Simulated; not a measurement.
# Pb4Nb4Ba2, a composed functional: a self-consistent calculation at fixed positions

Program: an electronic-structure code (development build), plane waves with its own PAW datasets. The cell is a known structure type with other elements put in, then strained and with its atoms displaced. It was generated, and needn't be a real material.

## Input

Lengths are in Å, energies in eV and positions fractional. Keys for the starting density, mixing and convergence are left out.

```yaml
crystal:
  lattice:
    - [5.172831, 0.014973, -0.015611]
    - [0.014973, 5.167043, -0.005153]
    - [-0.037811, -0.012481, 12.52421]
  atoms:
    - { symbol: Pb, position: [0.971513, 0.491167, 0.858866] }
    - { symbol: Pb, position: [0.513492, 0.004597, 0.142684] }
    - { symbol: Nb, position: [0.987867, 0.985307, 0.996443] }
    - { symbol: Nb, position: [0.547416, 0.519439, 0.996972] }
    - { symbol: Nb, position: [0.978992, 0.492405, 0.616117] }
    - { symbol: Nb, position: [0.526152, 0.006052, 0.372124] }
    - { symbol: Ba, position: [0.005619, 0.509504, 0.267998] }
    - { symbol: Ba, position: [0.481595, 0.010535, 0.752849] }
    - { symbol: Pb, position: [0.019125, 0.990513, 0.495516] }
    - { symbol: Pb, position: [0.482607, 0.483462, 0.504519] }
kpoints:
  mp_grid: { grid: [4, 4, 2], shift: [0.0, 0.5, 0.5] }
magnetization:
  spin_polarized: false
scf:
  occupations: { method: cold, width: 0.2113 }
  lower_state_search: "off"
hamiltonian:
  pseudopotentials: { kind: paw }
  xc:
    exchange: { pbe: { weight: 1.0, kappa: 0.913, mu: 0.2768 } }
    correlation: pbe
basis:
  ecutwfc: 420
```

## Result

- Free energy: -78401.8395 eV per cell, -7840.1840 eV per atom (its zero depends on the PAW datasets)
- Energy extrapolated to zero smearing: -78401.8301 eV per cell
- Valence electrons: 128
- k-points at the start of the run: 16
- Spin: not polarised

Electrons near each atom are the smooth valence density's integral over a sphere (radii in Å: Pb 1.40, Nb 1.40, Ba 1.40). The spheres may overlap, only waves up to 11 Å⁻¹ are summed, and the values aren't ionic charges.

| Atom | Electrons |
|---|---|
| Pb 1 | 12.16 |
| Pb 2 | 12.13 |
| Nb 3 | 10.94 |
| Nb 4 | 10.98 |
| Nb 5 | 11.13 |
| Nb 6 | 11.14 |
| Ba 7 | 7.33 |
| Ba 8 | 7.33 |
| Pb 9 | 12.15 |
| Pb 10 | 12.15 |

Long-wave Fourier components of the smooth valence density, as its integral over the cell times exp(-iG·r), in electrons:

| h k l | d, Å | Re | Im |
|---|---|---|---|
| 0 0 1 | 12.524 | -3.85 | -0.18 |
| 0 0 2 | 6.262 | 26.9 | 2.98 |
| 1 0 0 | 5.173 | 0.37 | 6.22 |
| 0 1 0 | 5.167 | 0.07 | -0.13 |
| 1 0 -1 | 4.791 | -0.90 | -11.3 |
| 0 1 -1 | 4.780 | 0.19 | 21.1 |
| 0 1 1 | 4.773 | 2.28 | -15.9 |
| 1 0 1 | 4.771 | -0.98 | 22.9 |
| 0 0 3 | 4.175 | -5.98 | 2.44 |
| 1 0 -2 | 4.000 | 3.18 | -2.05 |
| 0 1 -2 | 3.989 | -1.49 | 2.81 |
| 0 1 2 | 3.982 | -1.61 | 0.53 |
| 1 0 2 | 3.976 | 0.71 | 4.88 |
| 1 1 0 | 3.666 | -9.81 | -1.27 |

This state isn't known to be the ground state.
